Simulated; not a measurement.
# N2Cd2S8Li4, BLYP: a self-consistent calculation at fixed positions

Program: an electronic-structure code (development build), plane waves with its own PAW datasets. The cell is a known structure type with other elements put in, then strained and with its atoms displaced. It was generated, and needn't be a real material.

## Input

Lengths are in Å, energies in eV and positions fractional. Keys for the starting density, mixing and convergence are left out.

```yaml
crystal:
  lattice:
    - [7.741944, -0.01295, 0.083877]
    - [-0.011344, 6.727252, -0.03087]
    - [0.068411, -0.028744, 6.254002]
  atoms:
    - { symbol: "N", position: [0.505363, 0.164013, 0.79414] }
    - { symbol: "N", position: [0.007346, 0.836777, 0.314998] }
    - { symbol: Cd, position: [0.488873, 0.842151, 0.299844] }
    - { symbol: Cd, position: [0.01108, 0.189324, 0.804235] }
    - { symbol: S, position: [0.49327, 0.185002, 0.154831] }
    - { symbol: S, position: [0.987103, 0.806303, 0.672508] }
    - { symbol: S, position: [0.499224, 0.84345, 0.707846] }
    - { symbol: S, position: [0.011524, 0.157732, 0.179218] }
    - { symbol: S, position: [0.267213, 0.340255, 0.683027] }
    - { symbol: S, position: [0.234594, 0.661252, 0.176779] }
    - { symbol: S, position: [0.753317, 0.349366, 0.681572] }
    - { symbol: S, position: [0.748434, 0.650471, 0.160478] }
    - { symbol: Li, position: [0.246845, 0.330329, 0.324582] }
    - { symbol: Li, position: [0.264246, 0.679969, 0.807181] }
    - { symbol: Li, position: [0.734128, 0.32891, 0.303661] }
    - { symbol: Li, position: [0.740729, 0.671414, 0.812144] }
kpoints:
  mp_grid: { grid: [3, 3, 3], shift: [0.0, 0.5, 0.5] }
magnetization:
  spin_polarized: true
scf:
  occupations: { method: fermi_dirac, width: 0.0645 }
hamiltonian:
  pseudopotentials: { kind: paw }
  xc: blyp
basis:
  ecutwfc: 420
```

## Result

- Free energy: -25383.4591 eV per cell, -1586.4662 eV per atom (its zero depends on the PAW datasets)
- Energy extrapolated to zero smearing: -25383.3859 eV per cell
- Valence electrons: 110
- k-points at the start of the run: 14
- Spin: collinear, with every site's spin moment under 0.01 μB

Electrons near each atom are the smooth valence density's integral over a sphere (radii in Å: N 1.02, Cd 1.40, S 1.32, Li 1.40). The spheres may overlap, only waves up to 11 Å⁻¹ are summed, and the values aren't ionic charges.

| Atom | Electrons |
|---|---|
| N 1 | 4.24 |
| N 2 | 4.21 |
| Cd 3 | 18.83 |
| Cd 4 | 18.96 |
| S 5 | 5.18 |
| S 6 | 5.10 |
| S 7 | 5.20 |
| S 8 | 5.19 |
| S 9 | 5.24 |
| S 10 | 5.17 |
| S 11 | 5.17 |
| S 12 | 5.15 |
| Li 13 | 3.11 |
| Li 14 | 3.13 |
| Li 15 | 3.00 |
| Li 16 | 3.36 |

Long-wave Fourier components of the smooth valence density, as its integral over the cell times exp(-iG·r), in electrons:

| h k l | d, Å | Re | Im |
|---|---|---|---|
| 1 0 0 | 7.740 | -0.61 | -2.75 |
| 0 1 0 | 6.727 | 14.6 | -1.44 |
| 0 0 1 | 6.253 | 1.88 | 1.06 |
| 1 -1 0 | 5.086 | -2.43 | 19.6 |
| 1 1 0 | 5.069 | -3.53 | -23.3 |
| 1 0 1 | 4.917 | 5.63 | 22.9 |
| 1 0 -1 | 4.813 | 7.84 | -21.9 |
| 0 1 -1 | 4.601 | -26.4 | -6.05 |
| 0 1 1 | 4.559 | 25.1 | -11.6 |
| 1 -1 1 | 3.987 | 1.93 | 12.0 |
| 1 1 1 | 3.952 | 3.31 | 4.59 |
| 1 1 -1 | 3.924 | 1.45 | -8.64 |
| 1 -1 -1 | 3.905 | 5.66 | -9.74 |
| 2 0 0 | 3.870 | 29.2 | -0.38 |

This state isn't known to be the ground state.
